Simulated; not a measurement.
# TbPt3, r2SCAN: a self-consistent calculation at fixed positions

Program: an electronic-structure code (development build), plane waves with its own PAW datasets. The cell is strained, with displaced atoms. It was generated, and needn't be a real material.

## Input

Lengths are in Å, energies in eV and positions fractional. Keys for the starting density, mixing and convergence are left out.

```yaml
crystal:
  lattice:
    - [3.976589, 0.019714, -0.024073]
    - [0.019714, 4.110839, 0.056393]
    - [-0.024073, 0.056393, 4.249836]
  atoms:
    - { symbol: Tb, position: [0.015169, 0.980549, 0.98334] }
    - { symbol: Pt, position: [0.068985, 0.549959, 0.510581] }
    - { symbol: Pt, position: [0.454745, 0.014742, 0.497364] }
    - { symbol: Pt, position: [0.462421, 0.468338, 0.013573] }
kpoints:
  mp_grid: { grid: [5, 5, 4], shift: [0.5, 0.0, 0.5] }
magnetization:
  spin_polarized: false
scf:
  occupations: { method: gaussian, width: 0.0891 }
  lower_state_search: standard
hamiltonian:
  pseudopotentials: { kind: paw }
  xc: r2scan
basis:
  ecutwfc: 500
```

## Result

- Free energy: -47564.2074 eV per cell, -11891.0519 eV per atom (its zero depends on the PAW datasets)
- Energy extrapolated to zero smearing: -47564.2017 eV per cell
- Valence electrons: 73
- k-points at the start of the run: 50
- Spin: not polarised

Electrons near each atom are the smooth valence density's integral over a sphere (radii in Å: Tb 1.40, Pt 1.40). The spheres may overlap, only waves up to 11 Å⁻¹ are summed, and the values aren't ionic charges.

| Atom | Electrons |
|---|---|
| Tb 1 | 17.12 |
| Pt 2 | 17.23 |
| Pt 3 | 17.20 |
| Pt 4 | 17.16 |

Long-wave Fourier components of the smooth valence density, as the integral over the cell of the density times exp(-iG·r), in electrons:

| h k l | d, Å | Re | Im |
|---|---|---|---|
| 0 0 1 | 4.248 | 0.44 | 1.03 |
| 0 1 0 | 4.110 | 1.28 | 2.00 |
| 1 0 0 | 3.976 | 0.15 | -13.9 |
| 0 1 1 | 2.995 | -0.32 | -1.88 |
| 1 0 -1 | 2.921 | 1.35 | 0.96 |
| 0 1 -1 | 2.915 | 0.84 | -4.25 |
| 1 0 1 | 2.886 | 1.65 | 6.63 |
| 1 1 0 | 2.872 | 2.73 | 9.81 |
| 1 -1 0 | 2.843 | 1.29 | -4.65 |
| 1 -1 -1 | 2.393 | 33.6 | 0.60 |
| 1 1 1 | 2.391 | 31.2 | -0.25 |
| 1 1 -1 | 2.368 | 31.1 | -0.35 |
| 1 -1 1 | 2.334 | 32.8 | 0.22 |
| 0 0 2 | 2.124 | 29.1 | -0.21 |

This state isn't known to be the ground state. Spin polarisation was switched off, and a magnetic state may lie much lower.
